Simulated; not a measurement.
# F6CdTiPb, r2SCAN: a self-consistent calculation at fixed positions

Program: an electronic-structure code (development build), plane waves with its own PAW datasets. The cell is a crystal's, with a point defect. It was generated, and needn't be a real material.

## Input

Lengths are in Å, energies in eV and positions fractional. Keys for the starting density, mixing and convergence are left out.

```yaml
crystal:
  lattice:
    - [5.797639, -0.001125, -0.005298]
    - [-2.899794, 5.039137, 0.006459]
    - [-2.903819, 1.68397, 5.122849]
  atoms:
    - { symbol: F, position: [0.380334, 0.96091, 0.207662] }
    - { symbol: F, position: [0.048046, 0.215879, 0.209235] }
    - { symbol: F, position: [0.792356, 0.618127, 0.212082] }
    - { symbol: F, position: [0.607207, 0.038335, 0.79158] }
    - { symbol: F, position: [0.954793, 0.782946, 0.785389] }
    - { symbol: F, position: [0.223741, 0.39119, 0.796102] }
    - { symbol: Cd, position: [0.001066, 0.000386, 0.995853] }
    - { symbol: Ti, position: [0.495569, 0.505164, 0.495992] }
    - { symbol: Pb, position: [0.778348, 0.195049, 0.421447] }
kpoints:
  mp_grid: { grid: [4, 4, 4], shift: [0.0, 0.0, 0.5] }
magnetization:
  spin_polarized: false
scf:
  occupations: { method: methfessel_paxton, width: 0.0187 }
  lower_state_search: "off"
hamiltonian:
  pseudopotentials: { kind: paw }
  xc: r2scan
basis:
  ecutwfc: 500
```

## Result

- Free energy: -27551.1935 eV per cell, -3061.2437 eV per atom (its zero depends on the PAW datasets)
- Energy extrapolated to zero smearing: -27551.1938 eV per cell
- Valence electrons: 88
- k-points at the start of the run: 32
- Spin: not polarised

Electrons near each atom are the smooth valence density's integral over a sphere (radii in Å: F 0.96, Cd 1.40, Ti 1.40, Pb 1.40). The spheres may overlap, only waves up to 11 Å⁻¹ are summed, and the values aren't ionic charges.

| Atom | Electrons |
|---|---|
| F 1 | 6.78 |
| F 2 | 6.73 |
| F 3 | 6.77 |
| F 4 | 6.70 |
| F 5 | 6.71 |
| F 6 | 6.70 |
| Cd 7 | 19.28 |
| Ti 8 | 10.15 |
| Pb 9 | 11.99 |

Long-wave Fourier components of the smooth valence density, as its integral over the cell times exp(-iG·r), in electrons:

| h k l | d, Å | Re | Im |
|---|---|---|---|
| 0 0 1 | 5.119 | 8.00 | -4.64 |
| 0 1 0 | 4.785 | 16.5 | -9.16 |
| 1 -1 -1 | 4.780 | 18.6 | -9.14 |
| 1 0 0 | 4.774 | 14.7 | 9.15 |
| 0 1 1 | 4.215 | 17.6 | 6.35 |
| 1 0 -1 | 4.206 | 19.2 | -7.81 |
| 1 -1 0 | 4.201 | 17.1 | 4.77 |
| 1 -1 -2 | 3.054 | 22.6 | 7.66 |
| 0 1 -1 | 3.051 | 24.1 | 6.60 |
| 1 0 1 | 3.049 | 24.6 | -7.83 |
| 1 -2 -1 | 2.907 | 11.6 | 1.67 |
| 1 1 0 | 2.906 | 11.6 | 1.51 |
| 2 -1 -1 | 2.899 | 12.6 | 2.15 |
| 0 1 2 | 2.624 | 8.13 | -2.19 |

This state isn't known to be the ground state.
